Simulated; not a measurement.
# Cs4B2P4, a composed functional: a self-consistent calculation at fixed positions

Program: an electronic-structure code (development build), plane waves with its own PAW datasets. The cell is a known structure type with other elements put in, at an estimated volume. It was generated, and needn't be a real material.

## Input

Lengths are in Å, energies in eV and positions fractional. Keys for the starting density, mixing and convergence are left out.

```yaml
crystal:
  lattice:
    - [0.0, 0.0, 5.974489]
    - [6.810975, -3.597614, 2.987244]
    - [6.810975, 3.597614, -2.987244]
  atoms:
    - { symbol: Cs, position: [0.3364, 0.0147, 0.6875] }
    - { symbol: Cs, position: [0.6636, 0.9853, 0.3125] }
    - { symbol: Cs, position: [0.1636, 0.6875, 0.0147] }
    - { symbol: Cs, position: [0.8364, 0.3125, 0.9853] }
    - { symbol: B, position: [0.25, 0.5, 0.5] }
    - { symbol: B, position: [0.75, 0.5, 0.5] }
    - { symbol: P, position: [0.348, 0.7393, 0.4353] }
    - { symbol: P, position: [0.652, 0.2607, 0.5647] }
    - { symbol: P, position: [0.152, 0.4353, 0.7393] }
    - { symbol: P, position: [0.848, 0.5647, 0.2607] }
kpoints:
  mp_grid: { grid: [2, 2, 2], shift: [0, 0, 0] }
magnetization:
  spin_polarized: false
scf:
  occupations: { method: fermi_dirac }
hamiltonian:
  pseudopotentials: { kind: paw }
  xc: { preset: r2scan0, exx: 0.312 }
basis:
  ecutwfc: 500
```

## Result

The hybrid ran on the mesh above. Its free energy and density were then corrected to a 4×3×3 mesh, by adding the change that an r2SCAN run showed between the two meshes.

- Free energy: -26094.0378 eV per cell, -2609.4038 eV per atom (its zero depends on the PAW datasets)
- Valence electrons: 62
- k-points at the start of the run: 5
- Spin: not polarised

Electrons near each atom are the smooth valence density's integral over a sphere (radii in Å: Cs 1.40, B 1.15, P 1.39). The spheres may overlap, only waves up to 11 Å⁻¹ are summed, and the values aren't ionic charges.

| Atom | Electrons |
|---|---|
| Cs 1 | 6.70 |
| Cs 2 | 6.70 |
| Cs 3 | 6.70 |
| Cs 4 | 6.70 |
| B 5 | 2.53 |
| B 6 | 2.53 |
| P 7 | 4.40 |
| P 8 | 4.40 |
| P 9 | 4.40 |
| P 10 | 4.40 |

Long-wave Fourier components of the smooth valence density, as its integral over the cell times exp(-iG·r), in electrons:

| h k l | d, Å | Re | Im |
|---|---|---|---|
| 0 1 1 | 6.811 | 4.58 | 0.00 |
| 0 0 1 | 6.362 | -4.82 | 0.00 |
| 0 1 0 | 6.362 | -4.82 | 0.00 |
| 0 1 2 | 3.840 | -11.6 | 0.00 |
| 0 2 1 | 3.840 | -11.6 | 0.00 |
| 1 1 1 | 3.810 | 6.30 | 0.00 |
| 1 -1 -1 | 3.810 | -6.30 | 0.00 |
| 1 0 -2 | 3.810 | 6.30 | 0.00 |
| 1 2 0 | 3.810 | -6.30 | 0.00 |
| 0 1 -1 | 3.598 | -7.77 | 0.00 |
| 0 2 2 | 3.405 | -14.7 | 0.00 |
| 0 0 2 | 3.181 | 3.18 | 0.00 |
| 0 2 0 | 3.181 | 3.18 | 0.00 |
| 1 0 1 | 3.006 | 12.1 | 0.00 |

This state isn't known to be the ground state.
